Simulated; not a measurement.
# Ba2Ru2S4, r2SCAN: a self-consistent calculation at fixed positions

Program: an electronic-structure code (development build), plane waves with its own PAW datasets. The cell is a known structure type with other elements put in, at an estimated volume. It was generated, and needn't be a real material.

## Input

Lengths are in Å, energies in eV and positions fractional. Keys for the starting density, mixing and convergence are left out.

```yaml
crystal:
  lattice:
    - [4.55868042, 0.0, 0.0]
    - [0.0, 8.91486348, 0.0]
    - [0.03455388, 0.0, 4.56218154]
  atoms:
    - { symbol: Ba, position: [0.75, 0.1976, 0.25] }
    - { symbol: Ba, position: [0.25, 0.8024, 0.75] }
    - { symbol: Ru, position: [0.75, 0.5938, 0.25] }
    - { symbol: Ru, position: [0.25, 0.4062, 0.75] }
    - { symbol: S, position: [0.75, 0.849, 0.25] }
    - { symbol: S, position: [0.25, 0.151, 0.75] }
    - { symbol: S, position: [0.25, 0.5, 0.25] }
    - { symbol: S, position: [0.75, 0.5, 0.75] }
kpoints:
  mp_grid: { grid: [4, 2, 4], shift: [0.5, 0.0, 0.5] }
magnetization:
  spin_polarized: false
scf:
  occupations: { method: fermi_dirac }
  lower_state_search: "off"
hamiltonian:
  pseudopotentials: { kind: paw }
  xc: r2scan
basis:
  ecutwfc: 500
```

## Result

- Free energy: -27343.0717 eV per cell, -3417.8840 eV per atom (its zero depends on the PAW datasets)
- Energy extrapolated to zero smearing: -27342.9325 eV per cell
- Valence electrons: 76
- k-points at the start of the run: 16
- Spin: not polarised

Electrons near each atom are the smooth valence density's integral over a sphere (radii in Å: Ba 1.40, Ru 1.40, S 1.32). The spheres may overlap, only waves up to 11 Å⁻¹ are summed, and the values aren't ionic charges.

| Atom | Electrons |
|---|---|
| Ba 1 | 7.35 |
| Ba 2 | 7.35 |
| Ru 3 | 15.31 |
| Ru 4 | 15.31 |
| S 5 | 5.44 |
| S 6 | 5.44 |
| S 7 | 5.55 |
| S 8 | 5.55 |

Long-wave Fourier components of the smooth valence density, as its integral over the cell times exp(-iG·r), in electrons:

| h k l | d, Å | Re | Im |
|---|---|---|---|
| 0 1 0 | 8.915 | -23.9 | 0.00 |
| 0 2 0 | 4.457 | 5.96 | 0.00 |
| 0 1 1 | 4.061 | 9.76 | 0.00 |
| 0 1 -1 | 4.061 | -9.76 | 0.00 |
| 1 1 0 | 4.059 | -9.75 | 0.00 |
| 1 -1 0 | 4.059 | 9.75 | 0.00 |
| 1 0 1 | 3.237 | 28.5 | 0.00 |
| 1 0 -1 | 3.212 | -28.3 | 0.00 |
| 0 2 1 | 3.188 | -17.8 | 0.00 |
| 0 2 -1 | 3.188 | 17.8 | 0.00 |
| 1 2 0 | 3.187 | 17.8 | 0.00 |
| 1 -2 0 | 3.187 | -17.8 | 0.00 |
| 1 1 1 | 3.043 | -5.49 | 0.00 |
| 1 -1 1 | 3.043 | -5.49 | 0.00 |

This state isn't known to be the ground state.
